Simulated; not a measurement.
# TlHgO2, a composed functional: a self-consistent calculation at fixed positions

Program: an electronic-structure code (development build), plane waves with its own PAW datasets. The cell is a known structure type with other elements put in, at an estimated volume. It was generated, and needn't be a real material.

## Input

Lengths are in Å, energies in eV and positions fractional. Keys for the starting density, mixing and convergence are left out.

```yaml
crystal:
  lattice:
    - [3.053228, 1.776461, 0.0]
    - [3.053228, -1.776461, 0.0]
    - [0.132988, 0.0, -6.046329]
  atoms:
    - { symbol: Tl, position: [0.0, 0.0, 0.0] }
    - { symbol: Hg, position: [0.5, 0.5, 0.5] }
    - { symbol: O, position: [0.3343, 0.3343, 0.2067] }
    - { symbol: O, position: [0.6657, 0.6657, 0.7933] }
kpoints:
  mp_grid: { grid: [6, 6, 3], shift: [0.5, 0.5, 0.5] }
magnetization:
  spin_polarized: false
scf:
  occupations: { method: fermi_dirac }
  lower_state_search: "off"
hamiltonian:
  pseudopotentials: { kind: paw }
  xc: { exchange: r2scan, correlation: pbe }
basis:
  ecutwfc: 500
```

## Result

- Free energy: -26416.7096 eV per cell, -6604.1774 eV per atom (its zero depends on the PAW datasets)
- Energy extrapolated to zero smearing: -26416.6895 eV per cell
- Valence electrons: 45
- k-points at the start of the run: 33
- Spin: not polarised

Electrons near each atom are the smooth valence density's integral over a sphere (radii in Å: Tl 1.40, Hg 1.40, O 0.95). The spheres may overlap, only waves up to 11 Å⁻¹ are summed, and the values aren't ionic charges.

| Atom | Electrons |
|---|---|
| Tl 1 | 11.17 |
| Hg 2 | 18.64 |
| O 3 | 5.62 |
| O 4 | 5.62 |

Long-wave Fourier components of the smooth valence density, as its integral over the cell times exp(-iG·r), in electrons:

| h k l | d, Å | Re | Im |
|---|---|---|---|
| 0 0 1 | 6.046 | -3.63 | 0.00 |
| 0 1 0 | 3.071 | -10.2 | 0.00 |
| 1 0 0 | 3.071 | -10.2 | 0.00 |
| 1 1 0 | 3.053 | 15.2 | 0.00 |
| 0 0 2 | 3.023 | 11.8 | 0.00 |
| 0 1 1 | 2.750 | 9.72 | 0.00 |
| 1 0 1 | 2.750 | 9.72 | 0.00 |
| 1 1 1 | 2.749 | 0.71 | 0.00 |
| 0 1 -1 | 2.726 | 23.5 | 0.00 |
| 1 0 -1 | 2.726 | 23.5 | 0.00 |
| 1 1 -1 | 2.701 | -13.2 | 0.00 |
| 1 1 2 | 2.172 | 19.5 | 0.00 |
| 0 1 2 | 2.166 | -4.47 | 0.00 |
| 1 0 2 | 2.166 | -4.47 | 0.00 |

This state isn't known to be the ground state.
